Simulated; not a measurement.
# Cu2W2O8, PBE +U: a self-consistent calculation at fixed positions

Program: an electronic-structure code (development build), plane waves with its own PAW datasets. The cell matches entry 1008036 of the Crystallography Open Database, at 0.996 times its volume per atom.

## Input

Lengths are in Å, energies in eV and positions fractional. Keys for the starting density, mixing and convergence are left out.

```yaml
crystal:
  lattice:
    - [4.68932377, 0.0, 0.0]
    - [0.73043776, 5.77389714, 0.0]
    - [-0.20716738, -0.113319, 4.86052543]
  atoms:
    - { symbol: Cu, position: [0.4962, 0.6621, 0.2362], spin: 3.25 }
    - { symbol: Cu, position: [0.5038, 0.3379, 0.7638], spin: 3.25 }
    - { symbol: W, position: [0.0166, 0.1745, 0.267], spin: 4.0 }
    - { symbol: W, position: [0.9834, 0.8255, 0.733], spin: 4.0 }
    - { symbol: O, position: [0.2481, 0.3556, 0.4171], spin: 0.6 }
    - { symbol: O, position: [0.7519, 0.6444, 0.5829], spin: 0.6 }
    - { symbol: O, position: [0.2243, 0.8769, 0.4324], spin: 0.6 }
    - { symbol: O, position: [0.7757, 0.1231, 0.5676], spin: 0.6 }
    - { symbol: O, position: [0.7293, 0.3859, 0.0956], spin: 0.6 }
    - { symbol: O, position: [0.2707, 0.6141, 0.9044], spin: 0.6 }
    - { symbol: O, position: [0.7845, 0.9036, 0.0512], spin: 0.6 }
    - { symbol: O, position: [0.2155, 0.0964, 0.9488], spin: 0.6 }
kpoints:
  mp_grid: { grid: [4, 3, 4], shift: [0.0, 0.5, 0.5] }
magnetization:
  spin_polarized: true
scf:
  occupations: { method: fermi_dirac }
hamiltonian:
  pseudopotentials: { kind: paw }
  xc: pbe
  hubbard:
    projectors: all-electron-ortho-atomic
    sites: [{ species: Cu, l: d, u_eff: 6.06 }]
basis:
  ecutwfc: 420
```

## Result

- Free energy: -38556.3146 eV per cell, -3213.0262 eV per atom (its zero depends on the PAW datasets)
- Energy extrapolated to zero smearing: -38556.3145 eV per cell
- Valence electrons: 114
- k-points at the start of the run: 24 (the crystal's symmetry wasn't imposed)
- Spin: collinear
- Total spin moment of the cell: about 0.0 μB

Electrons near each atom are the smooth valence density's integral over a sphere (radii in Å: Cu 1.40, W 1.40, O 0.95). The spheres may overlap, only waves up to 11 Å⁻¹ are summed, and the values aren't ionic charges. The spin moments are the program's own, from other spheres that don't overlap.

| Atom | Electrons | Spin moment, μB |
|---|---|---|
| Cu 1 | 18.91 | -0.70 |
| Cu 2 | 18.91 | 0.70 |
| W 3 | 13.65 | 0.00 |
| W 4 | 13.65 | 0.00 |
| O 5 | 5.82 | 0.03 |
| O 6 | 5.82 | -0.03 |
| O 7 | 5.82 | -0.03 |
| O 8 | 5.82 | 0.03 |
| O 9 | 5.77 | 0.01 |
| O 10 | 5.77 | -0.01 |
| O 11 | 5.75 | 0.00 |
| O 12 | 5.75 | 0.00 |

Long-wave Fourier components of the smooth valence density, as its integral over the cell times exp(-iG·r), in electrons:

| h k l | d, Å | Re | Im |
|---|---|---|---|
| 0 1 0 | 5.772 | -6.02 | 0.00 |
| 0 0 1 | 4.861 | 0.77 | 0.00 |
| 1 0 0 | 4.649 | -10.4 | 0.00 |
| 1 1 0 | 3.863 | 27.4 | 0.00 |
| 0 1 -1 | 3.761 | -10.0 | 0.00 |
| 0 1 1 | 3.676 | 6.38 | 0.00 |
| 1 0 -1 | 3.428 | -2.15 | 0.00 |
| 1 -1 0 | 3.419 | 27.8 | 0.00 |
| 1 0 1 | 3.295 | -7.48 | 0.00 |
| 1 1 -1 | 3.098 | 40.9 | 0.00 |
| 1 1 1 | 2.955 | -34.4 | 0.00 |
| 0 2 0 | 2.886 | -18.4 | 0.00 |
| 1 -1 -1 | 2.816 | -31.4 | 0.00 |
| 1 -1 1 | 2.777 | 33.5 | 0.00 |

This state isn't known to be the ground state.
